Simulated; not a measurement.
# O6ZnPd, LDA +U with spin-orbit coupling: a self-consistent calculation at fixed positions

Program: an electronic-structure code (development build), plane waves with its own PAW datasets. The cell is a known structure type with other elements put in, at an estimated volume. It was generated, and needn't be a real material.

## Input

Lengths are in Å, energies in eV and positions fractional. Keys for the starting density, mixing and convergence are left out.

```yaml
crystal:
  lattice:
    - [4.549986, 0.0, 0.0]
    - [-2.274993, 3.940404, 0.0]
    - [-2.274993, 1.313468, 4.296216]
  atoms:
    - { symbol: O, position: [0.25, 0.083, 0.751] }
    - { symbol: O, position: [0.917, 0.416, 0.751] }
    - { symbol: O, position: [0.584, 0.75, 0.751] }
    - { symbol: O, position: [0.75, 0.917, 0.249] }
    - { symbol: O, position: [0.083, 0.584, 0.249] }
    - { symbol: O, position: [0.416, 0.25, 0.249] }
    - { symbol: Zn, position: [0.5, 0.5, 0.5] }
    - { symbol: Pd, position: [0.0, 0.0, 0.0], spin: 1, spin_axis: [-0.45177, 0.26083, 0.85315] }
kpoints:
  mp_grid: { grid: [5, 5, 4], shift: [0.0, 0.0, 0.0] }
magnetization:
  noncollinear: true
  spin_orbit: true
scf:
  occupations: { method: cold, width: 0.0287 }
hamiltonian:
  pseudopotentials: { kind: paw_fr }
  xc: lda
  hubbard:
    projectors: all-electron-ortho-atomic
    sites: [{ species: Pd, l: d, u_eff: 3.23 }]
basis:
  ecutwfc: 420
```

## Result

- Free energy: -13403.9086 eV per cell, -1675.4886 eV per atom (its zero depends on the PAW datasets)
- Energy extrapolated to zero smearing: -13403.9085 eV per cell
- Valence electrons: 66
- k-points at the start of the run: 51
- Spin: spinor wavefunctions
- Total spin moment of the cell: about (-0.1, 0.1, -4.0) μB

Electrons near each atom are the smooth valence density's integral over a sphere (radii in Å: O 0.95, Zn 1.40, Pd 1.40). The spheres may overlap, only waves up to 11 Å⁻¹ are summed, and the values aren't ionic charges. The spin moments are the program's own, under a smooth weight round each atom that overlaps its neighbours', so an atom can show some of a neighbour's spin and they needn't add up to the total.

| Atom | Electrons | Spin moment (x, y, z), μB |
|---|---|---|
| O 1 | 5.51 | -0.01, 0.02, -0.62 |
| O 2 | 5.51 | -0.02, 0.02, -0.61 |
| O 3 | 5.51 | -0.02, 0.00, -0.58 |
| O 4 | 5.51 | -0.01, 0.02, -0.62 |
| O 5 | 5.51 | -0.02, 0.02, -0.61 |
| O 6 | 5.51 | -0.02, 0.00, -0.58 |
| Zn 7 | 13.26 | -0.01, 0.01, -0.40 |
| Pd 8 | 19.06 | -0.01, 0.01, -0.34 |

Eigenvalues of the Hubbard occupation matrices (spin and orbital together):

- Pd 8 4d: 0.60 0.60 0.63 0.63 0.87 0.88 0.90 0.93 0.95 0.95

Long-wave Fourier components of the smooth valence density, as its integral over the cell times exp(-iG·r), in electrons:

| h k l | d, Å | Re | Im |
|---|---|---|---|
| 0 0 1 | 4.296 | 4.49 | 0.00 |
| 0 1 0 | 3.768 | 3.93 | 0.00 |
| 1 0 0 | 3.768 | 3.93 | 0.00 |
| 1 -1 -1 | 3.768 | 3.93 | 0.00 |
| 0 1 1 | 3.362 | 20.9 | 0.00 |
| 1 0 -1 | 3.362 | 20.9 | 0.00 |
| 1 -1 0 | 3.362 | 20.9 | 0.00 |
| 0 1 -1 | 2.494 | 17.1 | 0.00 |
| 1 0 1 | 2.494 | 17.1 | 0.00 |
| 1 -1 -2 | 2.494 | 17.1 | 0.00 |
| 1 1 0 | 2.275 | 5.46 | 0.00 |
| 1 -2 -1 | 2.275 | 5.46 | 0.00 |
| 2 -1 -1 | 2.275 | 5.46 | 0.00 |
| 0 1 2 | 2.157 | 1.40 | 0.00 |

This state isn't known to be the ground state.
